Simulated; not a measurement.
# Se8Cm4, PBE: a self-consistent calculation at fixed positions

Program: an electronic-structure code (development build), plane waves with its own PAW datasets. The cell is strained, with displaced atoms. It was generated, and needn't be a real material.

## Input

Lengths are in Å, energies in eV and positions fractional. Keys for the starting density, mixing and convergence are left out.

```yaml
crystal:
  lattice:
    - [8.240261, -0.026518, 0.043423]
    - [-0.013259, 4.137971, -0.023033]
    - [4.164492, -0.06032, 8.394951]
  atoms:
    - { symbol: Se, position: [0.993536, 0.938697, 0.019091] }
    - { symbol: Se, position: [0.478161, 0.987924, 0.012328] }
    - { symbol: Se, position: [0.242209, 0.428837, 0.005881] }
    - { symbol: Se, position: [0.771856, 0.530916, 0.991536] }
    - { symbol: Se, position: [0.428069, 0.021566, 0.65102] }
    - { symbol: Se, position: [0.908844, 0.991197, 0.635457] }
    - { symbol: Se, position: [0.309222, 0.463002, 0.371488] }
    - { symbol: Se, position: [0.847604, 0.511091, 0.348843] }
    - { symbol: Cm, position: [0.113429, 0.943659, 0.268616] }
    - { symbol: Cm, position: [0.630786, 0.005133, 0.290796] }
    - { symbol: Cm, position: [0.154406, 0.506246, 0.695569] }
    - { symbol: Cm, position: [0.627046, 0.45657, 0.750276] }
kpoints:
  mp_grid: { grid: [3, 4, 2], shift: [0.5, 0.0, 0.5] }
magnetization:
  spin_polarized: false
scf:
  occupations: { method: fermi_dirac }
  lower_state_search: "off"
hamiltonian:
  pseudopotentials: { kind: paw }
  xc: pbe
basis:
  ecutwfc: 420
```

## Result

- Free energy: -108527.8689 eV per cell, -9043.9891 eV per atom (its zero depends on the PAW datasets)
- Energy extrapolated to zero smearing: -108526.5818 eV per cell
- Valence electrons: 200
- k-points at the start of the run: 12
- Spin: not polarised

Electrons near each atom are the smooth valence density's integral over a sphere (radii in Å: Se 1.40, Cm 1.40). The spheres may overlap, only waves up to 11 Å⁻¹ are summed, and the values aren't ionic charges.

| Atom | Electrons |
|---|---|
| Se 1 | 14.97 |
| Se 2 | 14.96 |
| Se 3 | 14.95 |
| Se 4 | 14.94 |
| Se 5 | 15.09 |
| Se 6 | 15.05 |
| Se 7 | 15.09 |
| Se 8 | 15.12 |
| Cm 9 | 15.55 |
| Cm 10 | 15.41 |
| Cm 11 | 15.45 |
| Cm 12 | 15.46 |

Long-wave Fourier components of the smooth valence density, as its integral over the cell times exp(-iG·r), in electrons:

| h k l | d, Å | Re | Im |
|---|---|---|---|
| 0 0 1 | 8.373 | 10.7 | -2.60 |
| 1 0 1 | 7.424 | -1.03 | -7.11 |
| 1 0 0 | 7.363 | 4.25 | -2.15 |
| 1 0 2 | 4.644 | -4.59 | -9.79 |
| 1 0 -1 | 4.599 | 0.06 | 9.82 |
| 0 0 2 | 4.186 | -5.34 | -3.38 |
| 0 1 0 | 4.138 | 0.48 | 0.65 |
| 2 0 1 | 4.120 | 0.78 | 1.16 |
| 0 1 -1 | 3.726 | -5.88 | 12.9 |
| 2 0 2 | 3.712 | 3.73 | 11.2 |
| 0 1 1 | 3.693 | 6.43 | -4.73 |
| 2 0 0 | 3.681 | -4.17 | 1.95 |
| 1 -1 1 | 3.631 | 5.63 | -10.0 |
| 1 -1 0 | 3.608 | 1.87 | -9.59 |

This state isn't known to be the ground state.
